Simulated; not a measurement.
# Cs4P6, r2SCAN: a self-consistent calculation at fixed positions

Program: an electronic-structure code (development build), plane waves with its own PAW datasets. The cell is a slab in vacuum. It was generated, and needn't be a real material.

## Input

Lengths are in Å, energies in eV and positions fractional. Keys for the starting density, mixing and convergence are left out.

```yaml
crystal:
  lattice:
    - [7.035898, 0.0, 0.0]
    - [2.762598, 8.296, 0.0]
    - [0.0, 0.0, 22.94954541]
  atoms:
    - { symbol: Cs, position: [0.139829, 0.707897, 0.5305969] }
    - { symbol: Cs, position: [0.705454, 0.539471, 0.39082421] }
    - { symbol: P, position: [0.936236, 0.512196, 0.62962229] }
    - { symbol: P, position: [0.252266, 0.906245, 0.40384184] }
    - { symbol: P, position: [0.742478, 0.104411, 0.56856607] }
    - { symbol: P, position: [0.605046, 0.356908, 0.52203612] }
    - { symbol: P, position: [0.739379, 0.528511, 0.56467459] }
    - { symbol: P, position: [0.119782, 0.71754, 0.37037771] }
    - { symbol: Cs, position: [0.163663, 0.209012, 0.5168113] }
    - { symbol: Cs, position: [0.663318, 0.034092, 0.40387377] }
kpoints:
  mp_grid: { grid: [3, 2, 1], shift: [0.5, 0.5, 0.0] }
magnetization:
  spin_polarized: false
scf:
  occupations: { method: methfessel_paxton, width: 0.0691 }
  lower_state_search: "off"
hamiltonian:
  pseudopotentials: { kind: paw }
  xc: r2scan
efield:
  axis: 3
  dipole_correction: true
basis:
  ecutwfc: 500
```

## Result

- Free energy: -27298.1150 eV per cell, -2729.8115 eV per atom (its zero depends on the PAW datasets)
- Energy extrapolated to zero smearing: -27298.1115 eV per cell
- Valence electrons: 66
- k-points at the start of the run: 3
- Spin: not polarised

Electrons near each atom are the smooth valence density's integral over a sphere (radii in Å: Cs 1.40, P 1.39). The spheres may overlap, only waves up to 11 Å⁻¹ are summed, and the values aren't ionic charges.

| Atom | Electrons |
|---|---|
| Cs 1 | 6.69 |
| Cs 2 | 6.67 |
| P 3 | 4.44 |
| P 4 | 4.25 |
| P 5 | 4.11 |
| P 6 | 4.41 |
| P 7 | 4.69 |
| P 8 | 4.21 |
| Cs 9 | 6.69 |
| Cs 10 | 6.68 |

Long-wave Fourier components of the smooth valence density, as its integral over the cell times exp(-iG·r), in electrons:

| h k l | d, Å | Re | Im |
|---|---|---|---|
| 0 0 1 | 22.950 | -56.0 | -5.95 |
| 0 0 2 | 11.475 | 32.0 | 7.01 |
| 0 1 0 | 8.296 | -5.02 | 2.20 |
| 0 1 1 | 7.802 | 9.01 | -5.17 |
| 0 1 -1 | 7.802 | -1.89 | 4.82 |
| 0 0 3 | 7.650 | -6.91 | -1.69 |
| 0 1 2 | 6.723 | -8.10 | 3.45 |
| 0 1 -2 | 6.723 | 7.18 | -12.1 |
| 1 0 0 | 6.676 | 5.62 | 6.57 |
| 1 0 1 | 6.410 | -4.85 | -0.40 |
| 1 0 -1 | 6.410 | -3.90 | -8.77 |
| 1 1 0 | 6.255 | 3.65 | -0.44 |
| 1 1 1 | 6.035 | -3.39 | -2.70 |
| 1 1 -1 | 6.035 | -4.15 | 3.18 |

This state isn't known to be the ground state.
